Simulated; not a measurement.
# LuRu2Si2, LDA: a self-consistent calculation at fixed positions

Program: an electronic-structure code (development build), plane waves with its own PAW datasets. The cell is strained, with displaced atoms. It was generated, and needn't be a real material.

## Input

Lengths are in Å, energies in eV and positions fractional. Keys for the starting density, mixing and convergence are left out.

```yaml
crystal:
  lattice:
    - [0.000831, 4.219261, 0.004656]
    - [4.236403, 0.000831, 0.00851]
    - [2.108924, 2.104742, -4.794565]
  atoms:
    - { symbol: Lu, position: [0.011283, 0.976396, 0.994603] }
    - { symbol: Ru, position: [0.736397, 0.253283, 0.487866], spin: 2, spin_axis: [-0.52119, -0.4483, -0.72621] }
    - { symbol: Ru, position: [0.260063, 0.753694, 0.495986], spin: 2, spin_axis: [0.09419, -0.2692, -0.95847] }
    - { symbol: Si, position: [0.310834, 0.283857, 0.433427] }
    - { symbol: Si, position: [0.719707, 0.730929, 0.552194] }
kpoints:
  mp_grid: { grid: [5, 5, 4], shift: [0.5, 0.5, 0.0] }
magnetization:
  noncollinear: true
  spin_orbit: false
scf:
  occupations: { method: gaussian, width: 0.2364 }
hamiltonian:
  pseudopotentials: { kind: paw }
  xc: lda
basis:
  ecutwfc: 420
```

## Result

- Free energy: -27224.3511 eV per cell, -5444.8702 eV per atom (its zero depends on the PAW datasets)
- Energy extrapolated to zero smearing: -27224.2959 eV per cell
- Valence electrons: 65
- k-points at the start of the run: 51
- Spin: spinor wavefunctions, with every site's spin moment under 0.01 μB

Electrons near each atom are the smooth valence density's integral over a sphere (radii in Å: Lu 1.40, Ru 1.40, Si 1.40). The spheres may overlap, only waves up to 11 Å⁻¹ are summed, and the values aren't ionic charges.

| Atom | Electrons |
|---|---|
| Lu 1 | 22.86 |
| Ru 2 | 16.21 |
| Ru 3 | 16.14 |
| Si 4 | 5.43 |
| Si 5 | 5.11 |

Long-wave Fourier components of the smooth valence density, as its integral over the cell times exp(-iG·r), in electrons:

| h k l | d, Å | Re | Im |
|---|---|---|---|
| 0 0 1 | 4.801 | -9.59 | -0.82 |
| 0 1 0 | 3.882 | 18.7 | 2.90 |
| 0 1 1 | 3.870 | 17.7 | 3.51 |
| 1 0 0 | 3.866 | 16.5 | -1.28 |
| 1 0 1 | 3.860 | 21.5 | -0.56 |
| 1 1 1 | 2.990 | -0.22 | 0.86 |
| 1 -1 0 | 2.989 | -0.57 | -4.55 |
| 0 1 -1 | 2.559 | 16.3 | 1.68 |
| 1 0 -1 | 2.553 | 16.9 | -1.77 |
| 0 1 2 | 2.549 | 16.5 | 3.35 |
| 1 0 2 | 2.547 | 13.7 | -0.28 |
| 1 1 0 | 2.543 | 30.6 | 1.24 |
| 1 -1 1 | 2.539 | 30.1 | -1.45 |
| 1 -1 -1 | 2.536 | 30.1 | -4.01 |

This state isn't known to be the ground state.
